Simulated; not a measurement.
# MnHg2Au, a composed functional: a self-consistent calculation at fixed positions

Program: an electronic-structure code (development build), plane waves with its own PAW datasets. The cell is a known structure type with other elements put in, then strained and with its atoms displaced. It was generated, and needn't be a real material.

## Input

Lengths are in Å, energies in eV and positions fractional. Keys for the starting density, mixing and convergence are left out.

```yaml
crystal:
  lattice:
    - [-0.037139, 3.242216, 3.262889]
    - [3.22683, 0.024349, 3.201401]
    - [3.251639, 3.205536, -0.00046]
  atoms:
    - { symbol: Mn, position: [0.952344, 0.012908, 0.981479] }
    - { symbol: Hg, position: [0.264953, 0.259146, 0.24127] }
    - { symbol: Hg, position: [0.723103, 0.771884, 0.737102] }
    - { symbol: Au, position: [0.552959, 0.490182, 0.488891] }
kpoints:
  mp_grid: { grid: [5, 5, 5], shift: [0.0, 0.5, 0.0] }
magnetization:
  spin_polarized: false
scf:
  occupations: { method: fermi_dirac }
  lower_state_search: "off"
hamiltonian:
  pseudopotentials: { kind: paw }
  xc: { exchange: { slater: 0.4, b88: 0.6 }, correlation: vwn5 }
basis:
  ecutwfc: 420
```

## Result

- Free energy: -44569.3784 eV per cell, -11142.3446 eV per atom (its zero depends on the PAW datasets)
- Energy extrapolated to zero smearing: -44569.2525 eV per cell
- Valence electrons: 74
- k-points at the start of the run: 63
- Spin: not polarised

Electrons near each atom are the smooth valence density's integral over a sphere (radii in Å: Mn 1.40, Hg 1.40, Au 1.40). The spheres may overlap, only waves up to 11 Å⁻¹ are summed, and the values aren't ionic charges.

| Atom | Electrons |
|---|---|
| Mn 1 | 14.38 |
| Hg 2 | 18.82 |
| Hg 3 | 18.85 |
| Au 4 | 18.04 |

Long-wave Fourier components of the smooth valence density, as its integral over the cell times exp(-iG·r), in electrons:

| h k l | d, Å | Re | Im |
|---|---|---|---|
| 1 0 0 | 3.786 | -5.70 | 7.91 |
| 1 1 1 | 3.729 | 0.60 | 6.66 |
| 0 0 1 | 3.729 | -2.47 | 0.38 |
| 0 1 0 | 3.691 | -0.89 | -1.90 |
| 0 1 1 | 3.257 | -3.26 | 2.82 |
| 1 1 0 | 3.232 | -3.70 | 0.64 |
| 1 0 1 | 3.211 | -4.06 | -1.54 |
| 1 0 -1 | 2.316 | 35.5 | -2.44 |
| 2 1 1 | 2.300 | 32.8 | 1.50 |
| 1 -1 0 | 2.291 | 34.3 | 2.35 |
| 1 1 2 | 2.283 | 34.8 | 4.01 |
| 1 2 1 | 2.273 | 35.3 | -0.71 |
| 0 1 -1 | 2.257 | 35.0 | -4.76 |
| 1 -1 -1 | 1.976 | 3.42 | 5.21 |

This state isn't known to be the ground state.
